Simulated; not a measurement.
# Cl10Pa2, r2SCAN: a self-consistent calculation at fixed positions

Program: an electronic-structure code (development build), plane waves with its own PAW datasets. The cell is disordered. It was generated, and needn't be a real material.

## Input

Lengths are in Å, energies in eV and positions fractional. Keys for the starting density, mixing and convergence are left out.

```yaml
crystal:
  lattice:
    - [7.40961, -1.827586, -0.336433]
    - [-0.330937, 7.302946, 0.739791]
    - [0.993553, -0.982535, 7.202626]
  atoms:
    - { symbol: Cl, position: [0.87167, 0.520684, 0.886829] }
    - { symbol: Cl, position: [0.741809, 0.187407, 0.119188] }
    - { symbol: Cl, position: [0.593553, 0.929309, 0.842668] }
    - { symbol: Cl, position: [0.019818, 0.501101, 0.225965] }
    - { symbol: Cl, position: [0.154919, 0.387234, 0.65747] }
    - { symbol: Cl, position: [0.264136, 0.267269, 0.030523] }
    - { symbol: Cl, position: [0.520336, 0.536249, 0.772669] }
    - { symbol: Cl, position: [0.413392, 0.150597, 0.668337] }
    - { symbol: Cl, position: [0.79513, 0.279108, 0.529035] }
    - { symbol: Cl, position: [0.971528, 0.912125, 0.045784] }
    - { symbol: Pa, position: [0.986093, 0.881804, 0.538023] }
    - { symbol: Pa, position: [0.478964, 0.730927, 0.301326] }
kpoints:
  mp_grid: { grid: [3, 3, 3], shift: [0.5, 0.0, 0.0] }
magnetization:
  spin_polarized: false
scf:
  occupations: { method: gaussian, width: 0.0203 }
  lower_state_search: "off"
hamiltonian:
  pseudopotentials: { kind: paw }
  xc: r2scan
basis:
  ecutwfc: 500
```

## Result

- Free energy: -38146.5860 eV per cell, -3178.8822 eV per atom (its zero depends on the PAW datasets)
- Energy extrapolated to zero smearing: -38146.5832 eV per cell
- Valence electrons: 96
- k-points at the start of the run: 14
- Spin: not polarised

Electrons near each atom are the smooth valence density's integral over a sphere (radii in Å: Cl 1.28, Pa 1.40). The spheres may overlap, only waves up to 11 Å⁻¹ are summed, and the values aren't ionic charges.

| Atom | Electrons |
|---|---|
| Cl 1 | 6.00 |
| Cl 2 | 6.01 |
| Cl 3 | 6.02 |
| Cl 4 | 6.03 |
| Cl 5 | 6.02 |
| Cl 6 | 6.03 |
| Cl 7 | 6.00 |
| Cl 8 | 6.02 |
| Cl 9 | 6.01 |
| Cl 10 | 6.04 |
| Pa 11 | 9.36 |
| Pa 12 | 9.39 |

Long-wave Fourier components of the smooth valence density, as its integral over the cell times exp(-iG·r), in electrons:

| h k l | d, Å | Re | Im |
|---|---|---|---|
| 0 0 1 | 7.284 | 1.09 | 6.64 |
| 1 0 0 | 7.273 | 4.48 | 6.24 |
| 0 1 0 | 7.041 | -1.81 | -2.30 |
| 1 -1 0 | 5.975 | 0.72 | 5.69 |
| 1 0 1 | 5.466 | -0.92 | -2.35 |
| 0 1 -1 | 5.078 | -8.40 | -2.47 |
| 0 1 1 | 5.046 | 5.57 | -3.42 |
| 1 0 -1 | 4.877 | -1.84 | 7.53 |
| 1 -1 1 | 4.860 | 10.1 | 8.26 |
| 1 1 0 | 4.466 | -4.42 | 2.70 |
| 1 -1 -1 | 4.411 | -6.38 | -7.30 |
| 1 1 1 | 3.924 | -10.9 | -6.25 |
| 1 1 -1 | 3.700 | -4.53 | 8.37 |
| 2 -1 0 | 3.685 | 0.92 | -24.4 |

This state isn't known to be the ground state.
